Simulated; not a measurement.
# Be9Cu9, PBE: a self-consistent calculation at fixed positions

Program: an electronic-structure code (development build), plane waves with its own PAW datasets. The cell is a slab in vacuum. It was generated, and needn't be a real material.

## Input

Lengths are in Å, energies in eV and positions fractional. Keys for the starting density, mixing and convergence are left out.

```yaml
crystal:
  lattice:
    - [2.762701, 0.0, 0.0]
    - [0.000787, 2.7599, 0.0]
    - [0.0, 0.0, 35.398995]
  atoms:
    - { symbol: Be, position: [0.988957, 0.981362, 0.020225] }
    - { symbol: Be, position: [0.008472, 0.943119, 0.097147] }
    - { symbol: Be, position: [0.982829, 0.006844, 0.173107] }
    - { symbol: Be, position: [0.006735, 0.021215, 0.253789] }
    - { symbol: Be, position: [0.968135, 0.999593, 0.330375] }
    - { symbol: Be, position: [0.063187, 0.94065, 0.412468] }
    - { symbol: Be, position: [0.989444, 0.972186, 0.489004] }
    - { symbol: Be, position: [0.98655, 0.919309, 0.565472] }
    - { symbol: Be, position: [0.976347, 0.942647, 0.640931] }
    - { symbol: Cu, position: [0.538052, 0.491547, 0.056829] }
    - { symbol: Cu, position: [0.53605, 0.470096, 0.134503] }
    - { symbol: Cu, position: [0.472794, 0.502003, 0.212374] }
    - { symbol: Cu, position: [0.511495, 0.482477, 0.288946] }
    - { symbol: Cu, position: [0.467227, 0.466696, 0.370422] }
    - { symbol: Cu, position: [0.519858, 0.438295, 0.448187] }
    - { symbol: Cu, position: [0.515381, 0.479783, 0.525882] }
    - { symbol: Cu, position: [0.492591, 0.442566, 0.60267] }
    - { symbol: Cu, position: [0.531852, 0.449547, 0.68082] }
kpoints:
  mp_grid: { grid: [6, 6, 1], shift: [0.5, 0.0, 0.0] }
magnetization:
  spin_polarized: false
scf:
  occupations: { method: fermi_dirac }
  lower_state_search: "off"
hamiltonian:
  pseudopotentials: { kind: paw }
  xc: pbe
basis:
  ecutwfc: 420
```

## Result

- Free energy: -60460.6170 eV per cell, -3358.9232 eV per atom (its zero depends on the PAW datasets)
- Energy extrapolated to zero smearing: -60460.5211 eV per cell
- Valence electrons: 189
- k-points at the start of the run: 18
- Spin: not polarised

Electrons near each atom are the smooth valence density's integral over a sphere (radii in Å: Be 1.31, Cu 1.40). The spheres may overlap, only waves up to 11 Å⁻¹ are summed, and the values aren't ionic charges.

| Atom | Electrons |
|---|---|
| Be 1 | 1.64 |
| Be 2 | 2.04 |
| Be 3 | 2.03 |
| Be 4 | 2.07 |
| Be 5 | 1.94 |
| Be 6 | 2.04 |
| Be 7 | 2.04 |
| Be 8 | 2.06 |
| Be 9 | 1.99 |
| Cu 10 | 18.78 |
| Cu 11 | 18.82 |
| Cu 12 | 18.73 |
| Cu 13 | 18.78 |
| Cu 14 | 18.67 |
| Cu 15 | 18.80 |
| Cu 16 | 18.82 |
| Cu 17 | 18.81 |
| Cu 18 | 18.35 |

Long-wave Fourier components of the smooth valence density, as the integral over the cell of the density times exp(-iG·r), in electrons:

| h k l | d, Å | Re | Im |
|---|---|---|---|
| 0 0 1 | 35.399 | -45.8 | -51.5 |
| 0 0 2 | 17.700 | 5.59 | -42.5 |
| 0 0 3 | 11.800 | 6.67 | -5.12 |
| 0 0 4 | 8.850 | -12.1 | -2.63 |
| 0 0 5 | 7.080 | -9.18 | -18.3 |
| 0 0 6 | 5.900 | 1.27 | -10.6 |
| 0 0 7 | 5.057 | -3.12 | 3.71 |
| 0 0 8 | 4.425 | -14.3 | -7.31 |
| 0 0 9 | 3.933 | -7.76 | -16.5 |
| 0 0 10 | 3.540 | 0.12 | 2.00 |
| 0 0 11 | 3.218 | -21.3 | 5.70 |
| 0 0 12 | 2.950 | -62.9 | -31.1 |
| 1 0 0 | 2.763 | -120 | 7.59 |
| 0 1 0 | 2.760 | -119 | -23.2 |

This state isn't known to be the ground state.
